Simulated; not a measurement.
# Cu2Ge2Yb2, PBE: a self-consistent calculation at fixed positions

Program: an electronic-structure code (development build), plane waves with its own PAW datasets. The cell is a known structure type with other elements put in, then strained and with its atoms displaced. It was generated, and needn't be a real material.

## Input

Lengths are in Å, energies in eV and positions fractional. Keys for the starting density, mixing and convergence are left out.

```yaml
crystal:
  lattice:
    - [4.042472, 0.041992, 0.037511]
    - [-1.98487, 3.528475, 0.06508]
    - [0.06669, 0.172106, 7.469237]
  atoms:
    - { symbol: Cu, position: [0.324255, 0.674294, 0.260588] }
    - { symbol: Cu, position: [0.653907, 0.333434, 0.754164] }
    - { symbol: Ge, position: [0.336454, 0.672521, 0.754219] }
    - { symbol: Ge, position: [0.663359, 0.330634, 0.248151] }
    - { symbol: Yb, position: [0.995924, 0.991084, 0.001833] }
    - { symbol: Yb, position: [0.010102, 0.998543, 0.503873] }
kpoints:
  mp_grid: { grid: [5, 5, 3], shift: [0.0, 0.0, 0.0] }
magnetization:
  spin_polarized: false
scf:
  occupations: { method: fermi_dirac }
  lower_state_search: "off"
hamiltonian:
  pseudopotentials: { kind: paw }
  xc: pbe
basis:
  ecutwfc: 420
```

## Result

- Free energy: -49433.2032 eV per cell, -8238.8672 eV per atom (its zero depends on the PAW datasets)
- Energy extrapolated to zero smearing: -49433.0572 eV per cell
- Valence electrons: 114
- k-points at the start of the run: 38
- Spin: not polarised

Electrons near each atom are the smooth valence density's integral over a sphere (radii in Å: Cu 1.40, Ge 1.40, Yb 1.40). The spheres may overlap, only waves up to 11 Å⁻¹ are summed, and the values aren't ionic charges.

| Atom | Electrons |
|---|---|
| Cu 1 | 18.84 |
| Cu 2 | 18.86 |
| Ge 3 | 13.29 |
| Ge 4 | 13.27 |
| Yb 5 | 22.08 |
| Yb 6 | 22.08 |

Long-wave Fourier components of the smooth valence density, as the integral over the cell of the density times exp(-iG·r), in electrons:

| h k l | d, Å | Re | Im |
|---|---|---|---|
| 0 0 1 | 7.462 | -0.23 | 0.32 |
| 0 0 2 | 3.731 | -16.5 | 1.94 |
| 0 1 0 | 3.546 | 10.8 | 1.64 |
| 1 0 0 | 3.542 | 8.99 | -1.79 |
| 1 -1 0 | 3.482 | 9.14 | -3.43 |
| 0 1 1 | 3.262 | 8.59 | -0.56 |
| 1 0 1 | 3.249 | -8.34 | 1.06 |
| 1 -1 -1 | 3.164 | -7.98 | -2.73 |
| 1 0 -1 | 3.153 | 8.44 | 4.14 |
| 0 1 -1 | 3.147 | -8.48 | -0.04 |
| 1 -1 1 | 3.146 | 8.50 | 2.08 |
| 0 1 2 | 2.632 | 50.0 | -1.71 |
| 1 0 2 | 2.620 | 54.6 | -2.13 |
| 1 -1 -2 | 2.555 | 53.2 | 2.48 |

This state isn't known to be the ground state.
